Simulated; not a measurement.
# TlCl2, a composed functional: a self-consistent calculation at fixed positions

Program: an electronic-structure code (development build), plane waves with its own PAW datasets. The cell is a known structure type with other elements put in, at an estimated volume. It was generated, and needn't be a real material.

## Input

Lengths are in Å, energies in eV and positions fractional. Keys for the starting density, mixing and convergence are left out.

```yaml
crystal:
  lattice:
    - [0.0, 3.512748, 0.0]
    - [3.674998, -1.756374, 0.0]
    - [0.196052, 1.756374, -6.147826]
  atoms:
    - { symbol: Tl, position: [0.0, 0.0, 0.0] }
    - { symbol: Cl, position: [0.5048, 0.7802, 0.7706] }
    - { symbol: Cl, position: [0.4952, 0.2198, 0.2294] }
kpoints:
  mp_grid: { grid: [6, 5, 3], shift: [0.0, 0.5, 0.5] }
magnetization:
  spin_polarized: false
scf:
  occupations: { method: fermi_dirac }
  lower_state_search: "off"
hamiltonian:
  pseudopotentials: { kind: paw }
  xc: { exchange: rpw86, correlation: pbe }
basis:
  ecutwfc: 420
```

## Result

- Free energy: -13716.2813 eV per cell, -4572.0938 eV per atom (its zero depends on the PAW datasets)
- Energy extrapolated to zero smearing: -13716.2373 eV per cell
- Valence electrons: 27
- k-points at the start of the run: 46
- Spin: not polarised

Electrons near each atom are the smooth valence density's integral over a sphere (radii in Å: Tl 1.40, Cl 1.28). The spheres may overlap, only waves up to 11 Å⁻¹ are summed, and the values aren't ionic charges.

| Atom | Electrons |
|---|---|
| Tl 1 | 11.53 |
| Cl 2 | 6.34 |
| Cl 3 | 6.34 |

Long-wave Fourier components of the smooth valence density, as its integral over the cell times exp(-iG·r), in electrons:

| h k l | d, Å | Re | Im |
|---|---|---|---|
| 0 0 1 | 6.148 | 12.3 | 0.00 |
| 0 1 0 | 3.673 | 9.94 | 0.00 |
| 0 1 1 | 3.198 | 0.10 | 0.00 |
| 0 1 -1 | 3.110 | 14.6 | 0.00 |
| 1 0 1 | 3.079 | 5.87 | 0.00 |
| 1 -1 0 | 3.079 | 5.87 | 0.00 |
| 0 0 2 | 3.074 | 0.12 | 0.00 |
| 1 -1 1 | 3.059 | -0.20 | 0.00 |
| 1 0 0 | 3.059 | -0.20 | 0.00 |
| 1 0 2 | 2.524 | 10.7 | 0.00 |
| 1 -1 -1 | 2.524 | 10.7 | 0.00 |
| 1 -1 2 | 2.490 | 4.94 | 0.00 |
| 1 0 -1 | 2.490 | 4.94 | 0.00 |
| 0 1 2 | 2.395 | 3.05 | 0.00 |

This state isn't known to be the ground state.
